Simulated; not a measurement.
# NdCuGa3, PBE: a self-consistent calculation at fixed positions

Program: an electronic-structure code (development build), plane waves with its own PAW datasets. The cell is strained, with displaced atoms. It was generated, and needn't be a real material.

## Input

Lengths are in Å, energies in eV and positions fractional. Keys for the starting density, mixing and convergence are left out.

```yaml
crystal:
  lattice:
    - [0.026221, 4.189869, 0.049778]
    - [4.130645, 0.026221, 0.0258]
    - [2.046396, 2.046234, -5.228534]
  atoms:
    - { symbol: Nd, position: [0.564005, 0.565859, 0.867193] }
    - { symbol: Cu, position: [0.149708, 0.193898, 0.640728] }
    - { symbol: Ga, position: [0.978127, 0.968385, 0.08252] }
    - { symbol: Ga, position: [0.818086, 0.316987, 0.360237] }
    - { symbol: Ga, position: [0.307231, 0.777814, 0.354653] }
kpoints:
  mp_grid: { grid: [5, 5, 4], shift: [0.5, 0.0, 0.0] }
magnetization:
  spin_polarized: false
scf:
  occupations: { method: cold, width: 0.0698 }
  lower_state_search: "off"
hamiltonian:
  pseudopotentials: { kind: paw }
  xc: pbe
basis:
  ecutwfc: 420
```

## Result

- Free energy: -25305.3354 eV per cell, -5061.0671 eV per atom (its zero depends on the PAW datasets)
- Energy extrapolated to zero smearing: -25305.3224 eV per cell
- Valence electrons: 72
- k-points at the start of the run: 51
- Spin: not polarised

Electrons near each atom are the smooth valence density's integral over a sphere (radii in Å: Nd 1.40, Cu 1.40, Ga 1.40). The spheres may overlap, only waves up to 11 Å⁻¹ are summed, and the values aren't ionic charges.

| Atom | Electrons |
|---|---|
| Nd 1 | 11.55 |
| Cu 2 | 18.77 |
| Ga 3 | 12.42 |
| Ga 4 | 12.22 |
| Ga 5 | 12.20 |

Long-wave Fourier components of the smooth valence density, as its integral over the cell times exp(-iG·r), in electrons:

| h k l | d, Å | Re | Im |
|---|---|---|---|
| 0 0 1 | 5.265 | -8.14 | -2.07 |
| 1 0 0 | 3.924 | 12.5 | -8.51 |
| 1 0 1 | 3.861 | 4.91 | 7.66 |
| 0 1 0 | 3.861 | 5.40 | -8.89 |
| 0 1 1 | 3.829 | 12.5 | 8.76 |
| 1 1 1 | 2.959 | 12.2 | -3.74 |
| 1 -1 0 | 2.923 | 11.2 | 5.20 |
| 1 0 -1 | 2.722 | -9.00 | 11.7 |
| 0 1 -1 | 2.691 | -7.70 | 13.8 |
| 1 0 2 | 2.660 | -8.63 | -16.5 |
| 0 1 2 | 2.659 | -9.79 | -16.3 |
| 0 0 2 | 2.632 | -2.59 | 1.13 |
| 1 1 0 | 2.608 | 16.8 | -22.9 |
| 1 -1 -1 | 2.564 | 14.7 | -26.2 |

This state isn't known to be the ground state.
